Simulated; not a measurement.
# Li4N2Ge2O8, a composed functional: a self-consistent calculation at fixed positions

Program: an electronic-structure code (development build), plane waves with its own PAW datasets. The cell is a known structure type with other elements put in, at an estimated volume. It was generated, and needn't be a real material.

## Input

Lengths are in Å, energies in eV and positions fractional. Keys for the starting density, mixing and convergence are left out.

```yaml
crystal:
  lattice:
    - [4.754593, 0.0, 0.0]
    - [0.0, 5.028897, 0.0]
    - [-0.035873, 0.0, 6.227603]
  atoms:
    - { symbol: Li, position: [0.0, 0.162, 0.56] }
    - { symbol: Li, position: [0.5, 0.838, 0.06] }
    - { symbol: Li, position: [0.5, 0.325, 0.735] }
    - { symbol: Li, position: [0.0, 0.675, 0.235] }
    - { symbol: "N", position: [0.52, 0.33, 0.245] }
    - { symbol: "N", position: [0.02, 0.67, 0.745] }
    - { symbol: Ge, position: [0.0, 0.17, 0.0] }
    - { symbol: Ge, position: [0.5, 0.83, 0.5] }
    - { symbol: O, position: [0.355, 0.16, 0.05] }
    - { symbol: O, position: [0.855, 0.84, 0.55] }
    - { symbol: O, position: [0.42, 0.15, 0.455] }
    - { symbol: O, position: [0.92, 0.85, 0.955] }
    - { symbol: O, position: [0.42, 0.65, 0.235] }
    - { symbol: O, position: [0.92, 0.35, 0.735] }
    - { symbol: O, position: [0.845, 0.345, 0.205] }
    - { symbol: O, position: [0.345, 0.655, 0.705] }
kpoints:
  mp_grid: { grid: [4, 4, 3], shift: [0.5, 0.0, 0.0] }
magnetization:
  spin_polarized: false
scf:
  occupations: { method: fermi_dirac }
  lower_state_search: "off"
hamiltonian:
  pseudopotentials: { kind: paw }
  xc: { exchange: { rpbe: 0.88, slater: 0.12 }, correlation: pbe }
basis:
  ecutwfc: 420
```

## Result

- Free energy: -14674.4956 eV per cell, -917.1560 eV per atom (its zero depends on the PAW datasets)
- Energy extrapolated to zero smearing: -14674.3962 eV per cell
- Valence electrons: 98
- k-points at the start of the run: 18
- Spin: not polarised

Electrons near each atom are the smooth valence density's integral over a sphere (radii in Å: Li 1.40, N 1.02, Ge 1.40, O 0.95). The spheres may overlap, only waves up to 11 Å⁻¹ are summed, and the values aren't ionic charges.

| Atom | Electrons |
|---|---|
| Li 1 | 5.35 |
| Li 2 | 5.35 |
| Li 3 | 3.63 |
| Li 4 | 3.63 |
| N 5 | 4.73 |
| N 6 | 4.73 |
| Ge 7 | 15.24 |
| Ge 8 | 15.24 |
| O 9 | 5.82 |
| O 10 | 5.82 |
| O 11 | 5.83 |
| O 12 | 5.83 |
| O 13 | 5.76 |
| O 14 | 5.76 |
| O 15 | 5.83 |
| O 16 | 5.83 |

Long-wave Fourier components of the smooth valence density, as its integral over the cell times exp(-iG·r), in electrons:

| h k l | d, Å | Re | Im |
|---|---|---|---|
| 0 1 0 | 5.029 | 7.50 | 0.00 |
| 0 1 1 | 3.913 | -6.00 | -17.1 |
| 0 1 -1 | 3.913 | 6.00 | -17.1 |
| 1 0 -1 | 3.790 | 20.7 | -13.4 |
| 1 0 1 | 3.769 | 21.0 | 11.2 |
| 1 1 0 | 3.455 | 0.84 | -11.3 |
| 1 -1 0 | 3.455 | -0.84 | 11.3 |
| 0 0 2 | 3.114 | 10.8 | -10.9 |
| 1 1 -1 | 3.026 | 12.3 | -1.97 |
| 1 -1 -1 | 3.026 | 12.3 | -1.97 |
| 1 1 1 | 3.016 | 4.82 | -2.34 |
| 1 -1 1 | 3.016 | 4.82 | -2.34 |
| 0 1 2 | 2.647 | 30.5 | 2.54 |
| 0 1 -2 | 2.647 | 30.5 | -2.54 |

This state isn't known to be the ground state.
